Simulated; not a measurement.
# Mn2Si4H4, PBE +U: a self-consistent calculation at fixed positions

Program: an electronic-structure code (development build), plane waves with its own PAW datasets. The cell is a known structure type with other elements put in, at an estimated volume. It was generated, and needn't be a real material.

## Input

Lengths are in Å, energies in eV and positions fractional. Keys for the starting density, mixing and convergence are left out.

```yaml
crystal:
  lattice:
    - [1.78587832, 3.0932294, 4.92352865]
    - [-1.78587832, 3.0932294, 0.0]
    - [1.78587832, 3.0932294, -4.92352865]
  atoms:
    - { symbol: Mn, position: [0.0, 0.0, 0.0], spin: 4.5 }
    - { symbol: Mn, position: [0.5, 0.0, 0.5], spin: 4.5 }
    - { symbol: Si, position: [0.27965, 0.3334, 0.05365], spin: 0.0 }
    - { symbol: Si, position: [0.77965, 0.3334, 0.55365], spin: 0.0 }
    - { symbol: Si, position: [0.22035, 0.6666, 0.44635], spin: 0.0 }
    - { symbol: Si, position: [0.72035, 0.6666, 0.94635], spin: 0.0 }
    - { symbol: H, position: [0.38965, 0.3334, 0.94365], spin: 0.0 }
    - { symbol: H, position: [0.88965, 0.3334, 0.44365], spin: 0.0 }
    - { symbol: H, position: [0.11035, 0.6666, 0.55635], spin: 0.0 }
    - { symbol: H, position: [0.61035, 0.6666, 0.05635], spin: 0.0 }
kpoints:
  mp_grid: { grid: [4, 6, 4], shift: [0.5, 0.0, 0.5] }
magnetization:
  spin_polarized: true
scf:
  occupations: { method: fermi_dirac }
  lower_state_search: "off"
hamiltonian:
  pseudopotentials: { kind: paw }
  xc: pbe
  hubbard:
    projectors: all-electron-ortho-atomic
    sites: [{ species: Mn, l: d, u_eff: 3.4 }]
basis:
  ecutwfc: 420
```

## Result

- Free energy: -10383.5349 eV per cell, -1038.3535 eV per atom (its zero depends on the PAW datasets)
- Energy extrapolated to zero smearing: -10383.4745 eV per cell
- Valence electrons: 50
- k-points at the start of the run: 48
- Spin: collinear
- Total spin moment of the cell: about 6.1 μB

Electrons near each atom are the smooth valence density's integral over a sphere (radii in Å: Mn 1.40, Si 1.40, H 0.66). The spheres may overlap, only waves up to 11 Å⁻¹ are summed, and the values aren't ionic charges. The spin moments are the program's own, from other spheres that don't overlap.

| Atom | Electrons | Spin moment, μB |
|---|---|---|
| Mn 1 | 15.04 | 2.77 |
| Mn 2 | 15.04 | 2.77 |
| Si 3 | 4.09 | 0.00 |
| Si 4 | 4.09 | 0.00 |
| Si 5 | 4.09 | 0.00 |
| Si 6 | 4.09 | 0.00 |
| H 7 | 1.02 | 0.01 |
| H 8 | 1.02 | 0.01 |
| H 9 | 1.02 | 0.01 |
| H 10 | 1.02 | 0.01 |

Long-wave Fourier components of the smooth valence density, as its integral over the cell times exp(-iG·r), in electrons:

| h k l | d, Å | Re | Im |
|---|---|---|---|
| 1 0 -1 | 4.923 | 24.0 | 0.00 |
| 0 1 0 | 3.093 | 17.4 | 0.00 |
| 1 0 1 | 3.093 | 17.4 | 0.00 |
| 1 1 1 | 3.093 | 17.4 | 0.00 |
| 0 0 2 | 2.619 | 23.2 | 0.00 |
| 1 1 -1 | 2.619 | 17.0 | 0.00 |
| 1 -1 -1 | 2.619 | 23.2 | 0.00 |
| 2 0 0 | 2.619 | 17.0 | 0.00 |
| 0 1 2 | 2.619 | 16.9 | 0.00 |
| 2 1 0 | 2.619 | 23.2 | 0.00 |
| 2 0 -2 | 2.462 | 18.5 | 0.00 |
| 1 0 -3 | 1.926 | 12.2 | 0.00 |
| 2 1 -2 | 1.926 | 14.9 | 0.00 |
| 2 -1 -2 | 1.926 | 12.2 | 0.00 |

This state isn't known to be the ground state.
